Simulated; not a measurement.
# Se2Al2, a composed functional: a self-consistent calculation at fixed positions

Program: an electronic-structure code (development build), plane waves with its own PAW datasets. The cell is a known structure type with other elements put in, at an estimated volume. It was generated, and needn't be a real material.

## Input

Lengths are in Å, energies in eV and positions fractional. Keys for the starting density, mixing and convergence are left out.

```yaml
crystal:
  lattice:
    - [1.903207, 3.296447, 0.0]
    - [-1.903207, 3.296447, 0.0]
    - [0.0, 0.0, 6.109149]
  atoms:
    - { symbol: Se, position: [0.6667, 0.6666, 0.381] }
    - { symbol: Se, position: [0.3334, 0.3333, 0.881] }
    - { symbol: Al, position: [0.6667, 0.6666, 0.0] }
    - { symbol: Al, position: [0.3334, 0.3333, 0.5] }
kpoints:
  mp_grid: { grid: [6, 6, 3], shift: [0.0, 0.0, 0.5] }
magnetization:
  spin_polarized: false
scf:
  occupations: { method: fermi_dirac }
  lower_state_search: "off"
hamiltonian:
  pseudopotentials: { kind: paw }
  xc: { exchange: r2scan, correlation: pbesol }
basis:
  ecutwfc: 500
```

## Result

- Free energy: -12052.6295 eV per cell, -3013.1574 eV per atom (its zero depends on the PAW datasets)
- Energy extrapolated to zero smearing: -12052.5883 eV per cell
- Valence electrons: 38
- k-points at the start of the run: 26
- Spin: not polarised

Electrons near each atom are the smooth valence density's integral over a sphere (radii in Å: Se 1.40, Al 1.40). The spheres may overlap, only waves up to 11 Å⁻¹ are summed, and the values aren't ionic charges.

| Atom | Electrons |
|---|---|
| Se 1 | 15.57 |
| Se 2 | 15.57 |
| Al 3 | 2.55 |
| Al 4 | 2.55 |

Long-wave Fourier components of the smooth valence density, as its integral over the cell times exp(-iG·r), in electrons:

| h k l | d, Å | Re | Im |
|---|---|---|---|
| 1 0 0 | 3.296 | -12.2 | 0.00 |
| 0 1 0 | 3.296 | -12.2 | 0.00 |
| 1 1 0 | 3.296 | -12.2 | 0.00 |
| 0 0 2 | 3.055 | 2.68 | 22.0 |
| 1 0 1 | 2.901 | 12.6 | -12.9 |
| 1 0 -1 | 2.901 | -12.6 | -12.9 |
| 0 1 1 | 2.901 | 12.6 | -12.9 |
| 0 1 -1 | 2.901 | -12.6 | -12.9 |
| 1 1 1 | 2.901 | -12.6 | 12.9 |
| 1 1 -1 | 2.901 | 12.6 | 12.9 |
| 0 1 2 | 2.240 | -0.66 | -8.73 |
| 0 1 -2 | 2.240 | -0.67 | 8.73 |
| 1 0 2 | 2.240 | -0.67 | -8.73 |
| 1 0 -2 | 2.240 | -0.66 | 8.73 |

This state isn't known to be the ground state.
